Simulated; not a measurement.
# Pt3Bi, r2SCAN: a self-consistent calculation at fixed positions

Program: an electronic-structure code (development build), plane waves with its own PAW datasets. The cell is a known structure type with other elements put in, at an estimated volume. It was generated, and needn't be a real material.

## Input

Lengths are in Å, energies in eV and positions fractional. Keys for the starting density, mixing and convergence are left out.

```yaml
crystal:
  lattice:
    - [4.287345, 0.0, 0.0]
    - [0.0, 4.287345, 0.0]
    - [0.0, 0.0, 4.287345]
  atoms:
    - { symbol: Pt, position: [0.0, 0.5, 0.5] }
    - { symbol: Pt, position: [0.5, 0.0, 0.5] }
    - { symbol: Pt, position: [0.5, 0.5, 0.0] }
    - { symbol: Bi, position: [0.0, 0.0, 0.0] }
kpoints:
  mp_grid: { grid: [4, 4, 4], shift: [0.5, 0.5, 0.5] }
magnetization:
  spin_polarized: false
scf:
  occupations: { method: cold, width: 0.142 }
  lower_state_search: "off"
hamiltonian:
  pseudopotentials: { kind: paw }
  xc: r2scan
basis:
  ecutwfc: 500
```

## Result

- Free energy: -50020.8399 eV per cell, -12505.2100 eV per atom (its zero depends on the PAW datasets)
- Energy extrapolated to zero smearing: -50020.8412 eV per cell
- Valence electrons: 69
- k-points at the start of the run: 4
- Spin: not polarised

Electrons near each atom are the smooth valence density's integral over a sphere (radii in Å: Pt 1.40, Bi 1.40). The spheres may overlap, only waves up to 11 Å⁻¹ are summed, and the values aren't ionic charges.

| Atom | Electrons |
|---|---|
| Pt 1 | 16.82 |
| Pt 2 | 16.82 |
| Pt 3 | 16.82 |
| Bi 4 | 12.73 |

Long-wave Fourier components of the smooth valence density, as its integral over the cell times exp(-iG·r), in electrons:

| h k l | d, Å | Re | Im |
|---|---|---|---|
| 0 0 1 | 4.287 | -3.40 | 0.00 |
| 0 1 0 | 4.287 | -3.40 | 0.00 |
| 1 0 0 | 4.287 | -3.40 | 0.00 |
| 0 1 1 | 3.032 | -3.07 | 0.00 |
| 0 1 -1 | 3.032 | -3.07 | 0.00 |
| 1 0 1 | 3.032 | -3.07 | 0.00 |
| 1 0 -1 | 3.032 | -3.07 | 0.00 |
| 1 1 0 | 3.032 | -3.07 | 0.00 |
| 1 -1 0 | 3.032 | -3.07 | 0.00 |
| 1 1 1 | 2.475 | 32.6 | 0.00 |
| 1 1 -1 | 2.475 | 32.6 | 0.00 |
| 1 -1 1 | 2.475 | 32.6 | 0.00 |
| 1 -1 -1 | 2.475 | 32.6 | 0.00 |
| 0 0 2 | 2.144 | 26.5 | 0.00 |

This state isn't known to be the ground state.
